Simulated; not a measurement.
# Mn10F4, r2SCAN: a self-consistent calculation at fixed positions

Program: an electronic-structure code (development build), plane waves with its own PAW datasets. The cell is a known structure type with other elements put in, at an estimated volume. It was generated, and needn't be a real material.

## Input

Lengths are in Å, energies in eV and positions fractional. Keys for the starting density, mixing and convergence are left out.

```yaml
crystal:
  lattice:
    - [0.0, 4.76932, 0.0]
    - [6.068965, -2.38466, 0.0]
    - [0.711894, 0.0, -5.252158]
  atoms:
    - { symbol: Mn, position: [0.192, 0.198, 0.564] }
    - { symbol: Mn, position: [0.994, 0.802, 0.936] }
    - { symbol: Mn, position: [0.808, 0.802, 0.436] }
    - { symbol: Mn, position: [0.006, 0.198, 0.064] }
    - { symbol: Mn, position: [0.818, 0.444, 0.7] }
    - { symbol: Mn, position: [0.374, 0.556, 0.8] }
    - { symbol: Mn, position: [0.182, 0.556, 0.3] }
    - { symbol: Mn, position: [0.626, 0.444, 0.2] }
    - { symbol: Mn, position: [0.591, 0.0, 0.75] }
    - { symbol: Mn, position: [0.409, 0.0, 0.25] }
    - { symbol: F, position: [0.4163, 0.2246, 0.9257] }
    - { symbol: F, position: [0.1917, 0.7754, 0.5743] }
    - { symbol: F, position: [0.5837, 0.7754, 0.0743] }
    - { symbol: F, position: [0.8083, 0.2246, 0.4257] }
kpoints:
  mp_grid: { grid: [4, 3, 4], shift: [0.0, 0.5, 0.0] }
magnetization:
  spin_polarized: false
scf:
  occupations: { method: gaussian, width: 0.0103 }
  lower_state_search: "off"
hamiltonian:
  pseudopotentials: { kind: paw }
  xc: r2scan
basis:
  ecutwfc: 500
```

## Result

- Free energy: -42254.6924 eV per cell, -3018.1923 eV per atom (its zero depends on the PAW datasets)
- Energy extrapolated to zero smearing: -42254.6919 eV per cell
- Valence electrons: 178
- k-points at the start of the run: 26
- Spin: not polarised

Electrons near each atom are the smooth valence density's integral over a sphere (radii in Å: Mn 1.40, F 0.96). The spheres may overlap, only waves up to 11 Å⁻¹ are summed, and the values aren't ionic charges.

| Atom | Electrons |
|---|---|
| Mn 1 | 14.61 |
| Mn 2 | 14.61 |
| Mn 3 | 14.61 |
| Mn 4 | 14.61 |
| Mn 5 | 14.67 |
| Mn 6 | 14.67 |
| Mn 7 | 14.67 |
| Mn 8 | 14.67 |
| Mn 9 | 14.64 |
| Mn 10 | 14.64 |
| F 11 | 6.81 |
| F 12 | 6.81 |
| F 13 | 6.81 |
| F 14 | 6.81 |

Long-wave Fourier components of the smooth valence density, as its integral over the cell times exp(-iG·r), in electrons:

| h k l | d, Å | Re | Im |
|---|---|---|---|
| 0 1 0 | 6.014 | -2.33 | 0.00 |
| 1 0 0 | 4.434 | -0.40 | 0.00 |
| 1 -1 0 | 4.434 | -0.40 | 0.00 |
| 1 0 1 | 3.474 | -7.95 | 0.00 |
| 1 -1 -1 | 3.474 | 7.95 | 0.00 |
| 1 0 -1 | 3.308 | -5.02 | 0.00 |
| 1 -1 1 | 3.308 | 5.01 | 0.00 |
| 1 1 0 | 3.069 | -6.88 | 0.00 |
| 1 -2 0 | 3.069 | -6.88 | 0.00 |
| 0 2 0 | 3.007 | -0.17 | 0.00 |
| 1 1 1 | 2.777 | 3.79 | 0.00 |
| 1 -2 -1 | 2.777 | -3.79 | 0.00 |
| 0 0 2 | 2.626 | -11.6 | 0.00 |
| 1 1 -1 | 2.538 | 16.3 | 0.00 |

This state isn't known to be the ground state.
